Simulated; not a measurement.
# Ba2Hg2Ge2Se8, r2SCAN: a self-consistent calculation at fixed positions

Program: an electronic-structure code (development build), plane waves with its own PAW datasets. The cell is a slab in vacuum. It was generated, and needn't be a real material.

## Input

Lengths are in Å, energies in eV and positions fractional. Keys for the starting density, mixing and convergence are left out.

```yaml
crystal:
  lattice:
    - [6.629803, 0.0, 0.0]
    - [-0.048214, -11.073999, 0.0]
    - [0.0, 0.0, 21.70513457]
  atoms:
    - { symbol: Ba, position: [0.893671, 0.994335, 0.40744909] }
    - { symbol: Ba, position: [0.929456, 0.52202, 0.4290724] }
    - { symbol: Hg, position: [0.437747, 0.764965, 0.49499282] }
    - { symbol: Hg, position: [0.860038, 0.253292, 0.58968068] }
    - { symbol: Ge, position: [0.854961, 0.75281, 0.60365002] }
    - { symbol: Ge, position: [0.446499, 0.220366, 0.48214877] }
    - { symbol: Se, position: [0.6393, 0.397668, 0.53887728] }
    - { symbol: Se, position: [0.429758, 0.578674, 0.39824529] }
    - { symbol: Se, position: [0.619467, 0.062286, 0.53875419] }
    - { symbol: Se, position: [0.397145, 0.894485, 0.39161241] }
    - { symbol: Se, position: [0.455352, 0.743902, 0.60838759] }
    - { symbol: Se, position: [0.663226, 0.232545, 0.41134461] }
    - { symbol: Se, position: [0.908135, 0.755187, 0.49693918] }
    - { symbol: Se, position: [0.073896, 0.239703, 0.47298974] }
kpoints:
  mp_grid: { grid: [3, 2, 1], shift: [0.5, 0.5, 0.0] }
magnetization:
  spin_polarized: false
scf:
  occupations: { method: gaussian, width: 0.0804 }
  lower_state_search: "off"
hamiltonian:
  pseudopotentials: { kind: paw }
  xc: r2scan
efield:
  axis: 3
  dipole_correction: true
  amplitude: -0.205
basis:
  ecutwfc: 500
```

## Result

- Free energy: -92019.8727 eV per cell, -6572.8481 eV per atom (its zero depends on the PAW datasets)
- Energy extrapolated to zero smearing: -92019.8570 eV per cell
- Valence electrons: 216
- k-points at the start of the run: 3
- Spin: not polarised

Electrons near each atom are the smooth valence density's integral over a sphere (radii in Å: Ba 1.40, Hg 1.40, Ge 1.40, Se 1.40). The spheres may overlap, only waves up to 11 Å⁻¹ are summed, and the values aren't ionic charges.

| Atom | Electrons |
|---|---|
| Ba 1 | 7.31 |
| Ba 2 | 7.31 |
| Hg 3 | 18.53 |
| Hg 4 | 18.51 |
| Ge 5 | 12.57 |
| Ge 6 | 13.17 |
| Se 7 | 15.01 |
| Se 8 | 14.76 |
| Se 9 | 14.93 |
| Se 10 | 14.82 |
| Se 11 | 14.93 |
| Se 12 | 15.27 |
| Se 13 | 15.14 |
| Se 14 | 14.97 |

Long-wave Fourier components of the smooth valence density, as its integral over the cell times exp(-iG·r), in electrons:

| h k l | d, Å | Re | Im |
|---|---|---|---|
| 0 0 1 | 21.705 | -191 | -5.74 |
| 0 1 0 | 11.074 | 7.28 | 3.69 |
| 0 0 2 | 10.853 | 128 | 8.94 |
| 0 1 1 | 9.864 | -10.7 | -1.61 |
| 0 1 -1 | 9.864 | -2.17 | 2.27 |
| 0 1 2 | 7.751 | 10.7 | -7.06 |
| 0 1 -2 | 7.751 | -1.67 | -11.8 |
| 0 0 3 | 7.235 | -53.8 | -8.51 |
| 1 0 0 | 6.630 | -38.7 | 36.5 |
| 1 0 1 | 6.341 | 16.9 | -23.0 |
| 1 0 -1 | 6.341 | 49.5 | -42.5 |
| 0 1 3 | 6.057 | -7.57 | 15.9 |
| 0 1 -3 | 6.057 | 1.93 | 17.5 |
| 1 -1 0 | 5.699 | -29.6 | 17.7 |

This state isn't known to be the ground state.
